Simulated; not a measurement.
# BePd, a composed functional: a self-consistent calculation at fixed positions

Program: an electronic-structure code (development build), plane waves with its own PAW datasets. The cell is a known structure type with other elements put in, then strained and with its atoms displaced. It was generated, and needn't be a real material.

## Input

Lengths are in Å, energies in eV and positions fractional. Keys for the starting density, mixing and convergence are left out.

```yaml
crystal:
  lattice:
    - [2.772763, -0.078266, 0.016404]
    - [-0.078266, 2.880976, 0.02575]
    - [0.016404, 0.02575, 2.780237]
  atoms:
    - { symbol: Be, position: [0.004426, 0.04745, 0.016715] }
    - { symbol: Pd, position: [0.547088, 0.50137, 0.456393], spin: 1.0 }
kpoints:
  mp_grid: { grid: [4, 4, 4], shift: [0, 0, 0] }
magnetization:
  spin_polarized: true
scf:
  occupations: { method: fermi_dirac, width: 0.0169 }
hamiltonian:
  pseudopotentials: { kind: paw }
  xc: { exchange: pbe, correlation: pbe, exx: { coeff: 0.33 } }
basis:
  ecutwfc: 420
```

## Result

The hybrid ran on the mesh above. Its free energy and density were then corrected to a 6×6×6 mesh, by adding the change that a PBE run showed between the two meshes.

- Free energy: -7069.5599 eV per cell, -3534.7799 eV per atom (its zero depends on the PAW datasets)
- Valence electrons: 20
- k-points at the start of the run: 36
- Spin: collinear, with every site's spin moment under 0.01 μB

Electrons near each atom are the smooth valence density's integral over a sphere (radii in Å: Be 1.31, Pd 1.40). The spheres may overlap, only waves up to 11 Å⁻¹ are summed, and the values aren't ionic charges.

| Atom | Electrons |
|---|---|
| Be 1 | 2.26 |
| Pd 2 | 17.68 |

Long-wave Fourier components of the smooth valence density, as its integral over the cell times exp(-iG·r), in electrons:

| h k l | d, Å | Re | Im |
|---|---|---|---|
| 0 1 0 | 2.877 | -10.8 | -0.08 |
| 0 0 1 | 2.780 | -10.1 | -3.05 |
| 1 0 0 | 2.769 | -9.98 | 3.19 |
| 1 -1 0 | 2.053 | 7.37 | -2.14 |
| 0 1 1 | 2.018 | 7.21 | 1.93 |
| 0 1 -1 | 1.981 | 6.98 | -2.02 |
| 1 0 1 | 1.974 | 7.25 | -0.17 |
| 1 0 -1 | 1.950 | 5.97 | -3.81 |
| 1 1 0 | 1.942 | 6.71 | -2.11 |
| 1 -1 -1 | 1.655 | -4.53 | 2.80 |
| 1 -1 1 | 1.648 | -5.29 | 0.06 |
| 1 1 1 | 1.608 | -5.03 | 0.18 |
| 1 1 -1 | 1.576 | -4.05 | 2.61 |
| 0 2 0 | 1.439 | 3.67 | -0.04 |

This state isn't known to be the ground state.
